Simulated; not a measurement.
# Se2Be2Cu2, PBE: a self-consistent calculation at fixed positions

Program: an electronic-structure code (development build), plane waves with its own PAW datasets. The cell is a known structure type with other elements put in, then strained and with its atoms displaced. It was generated, and needn't be a real material.

## Input

Lengths are in Å, energies in eV and positions fractional. Keys for the starting density, mixing and convergence are left out.

```yaml
crystal:
  lattice:
    - [2.037461, 3.247312, 0.089408]
    - [1.876426, -3.149143, -0.032503]
    - [-0.111989, -0.146256, -8.045021]
  atoms:
    - { symbol: Se, position: [0.799273, 0.203376, 0.744373] }
    - { symbol: Se, position: [0.210559, 0.812601, 0.25195] }
    - { symbol: Be, position: [0.008214, 0.013078, 0.001818] }
    - { symbol: Be, position: [0.996652, 0.001786, 0.495921] }
    - { symbol: Cu, position: [0.482179, 0.543361, 0.747906] }
    - { symbol: Cu, position: [0.559203, 0.459494, 0.258175] }
kpoints:
  mp_grid: { grid: [5, 6, 3], shift: [0.0, 0.0, 0.0] }
magnetization:
  spin_polarized: false
scf:
  occupations: { method: fermi_dirac }
  lower_state_search: "off"
hamiltonian:
  pseudopotentials: { kind: paw }
  xc: pbe
basis:
  ecutwfc: 420
```

## Result

- Free energy: -24370.3520 eV per cell, -4061.7253 eV per atom (its zero depends on the PAW datasets)
- Energy extrapolated to zero smearing: -24370.3035 eV per cell
- Valence electrons: 74
- k-points at the start of the run: 46
- Spin: not polarised

Electrons near each atom are the smooth valence density's integral over a sphere (radii in Å: Se 1.40, Be 1.31, Cu 1.40). The spheres may overlap, only waves up to 11 Å⁻¹ are summed, and the values aren't ionic charges.

| Atom | Electrons |
|---|---|
| Se 1 | 15.55 |
| Se 2 | 15.52 |
| Be 3 | 1.40 |
| Be 4 | 1.40 |
| Cu 5 | 19.15 |
| Cu 6 | 19.10 |

Long-wave Fourier components of the smooth valence density, as its integral over the cell times exp(-iG·r), in electrons:

| h k l | d, Å | Re | Im |
|---|---|---|---|
| 0 0 1 | 8.039 | -1.89 | -0.04 |
| 0 0 2 | 4.019 | -55.8 | 0.68 |
| 1 0 0 | 3.410 | -21.9 | 3.67 |
| 0 1 0 | 3.263 | -20.4 | -0.18 |
| 1 -1 0 | 3.194 | 8.80 | -3.49 |
| 1 0 -1 | 3.189 | 15.4 | -0.25 |
| 1 0 1 | 3.092 | -13.6 | -0.84 |
| 0 1 -1 | 3.028 | -12.2 | 1.36 |
| 0 1 1 | 3.019 | 13.7 | -0.65 |
| 1 -1 -1 | 3.006 | 26.4 | -1.24 |
| 1 -1 1 | 2.932 | -26.7 | 1.67 |
| 0 0 3 | 2.679 | 4.07 | -0.14 |
| 1 0 -2 | 2.657 | 21.0 | -2.14 |
| 1 0 2 | 2.547 | 21.1 | -4.24 |

This state isn't known to be the ground state.
